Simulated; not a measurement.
# Bi3AgS3, a composed functional: a self-consistent calculation at fixed positions

Program: an electronic-structure code (development build), plane waves with its own PAW datasets. The cell is a crystal's, with a point defect. It was generated, and needn't be a real material.

## Input

Lengths are in Å, energies in eV and positions fractional. Keys for the starting density, mixing and convergence are left out.

```yaml
crystal:
  lattice:
    - [2.133385, 3.499565, 0.029428]
    - [-2.089815, 3.47441, -0.023241]
    - [0.151267, -2.313413, 13.319958]
  atoms:
    - { symbol: Bi, position: [0.143829, 0.141025, 0.416326] }
    - { symbol: Bi, position: [0.825645, 0.844, 0.564181] }
    - { symbol: Ag, position: [0.278, 0.279702, 0.867217] }
    - { symbol: Bi, position: [0.740074, 0.707524, 0.130883] }
    - { symbol: S, position: [0.992193, 0.015465, 0.006233] }
    - { symbol: S, position: [0.394564, 0.4382, 0.280225] }
    - { symbol: S, position: [0.588148, 0.580319, 0.705561] }
kpoints:
  mp_grid: { grid: [5, 5, 2], shift: [0.0, 0.5, 0.0] }
magnetization:
  spin_polarized: false
scf:
  occupations: { method: fermi_dirac }
  lower_state_search: "off"
hamiltonian:
  pseudopotentials: { kind: paw }
  xc: { exchange: { b88: 0.14, rpbe: 0.86 }, correlation: pbe }
total_charge: 2
basis:
  ecutwfc: 420
```

## Result

- Free energy: -47580.6817 eV per cell, -6797.2402 eV per atom (its zero depends on the PAW datasets)
- Energy extrapolated to zero smearing: -47580.6053 eV per cell
- Valence electrons: 80
- k-points at the start of the run: 26
- Spin: not polarised

Electrons near each atom are the smooth valence density's integral over a sphere (radii in Å: Bi 1.40, Ag 1.40, S 1.32). The spheres may overlap, only waves up to 11 Å⁻¹ are summed, and the values aren't ionic charges.

| Atom | Electrons |
|---|---|
| Bi 1 | 12.60 |
| Bi 2 | 12.59 |
| Ag 3 | 17.60 |
| Bi 4 | 12.42 |
| S 5 | 5.03 |
| S 6 | 5.03 |
| S 7 | 4.87 |

Long-wave Fourier components of the smooth valence density, as its integral over the cell times exp(-iG·r), in electrons:

| h k l | d, Å | Re | Im |
|---|---|---|---|
| 0 0 1 | 13.319 | -0.34 | 1.32 |
| 0 0 2 | 6.660 | 8.58 | 5.16 |
| 0 0 3 | 4.440 | -15.1 | 2.12 |
| 1 0 0 | 3.624 | 4.84 | -3.89 |
| 0 1 0 | 3.571 | 3.29 | -4.46 |
| 1 0 -1 | 3.559 | -12.7 | -1.45 |
| 0 1 -1 | 3.548 | -15.7 | -3.72 |
| 1 1 -1 | 3.473 | 1.58 | 6.08 |
| 1 0 1 | 3.437 | 0.33 | -6.98 |
| 1 1 0 | 3.436 | -21.3 | 0.97 |
| 0 1 1 | 3.359 | -0.91 | -5.50 |
| 0 0 4 | 3.330 | -20.0 | -2.38 |
| 0 1 -2 | 3.302 | -19.3 | 0.72 |
| 1 1 -2 | 3.291 | -4.44 | 3.95 |

This state isn't known to be the ground state.
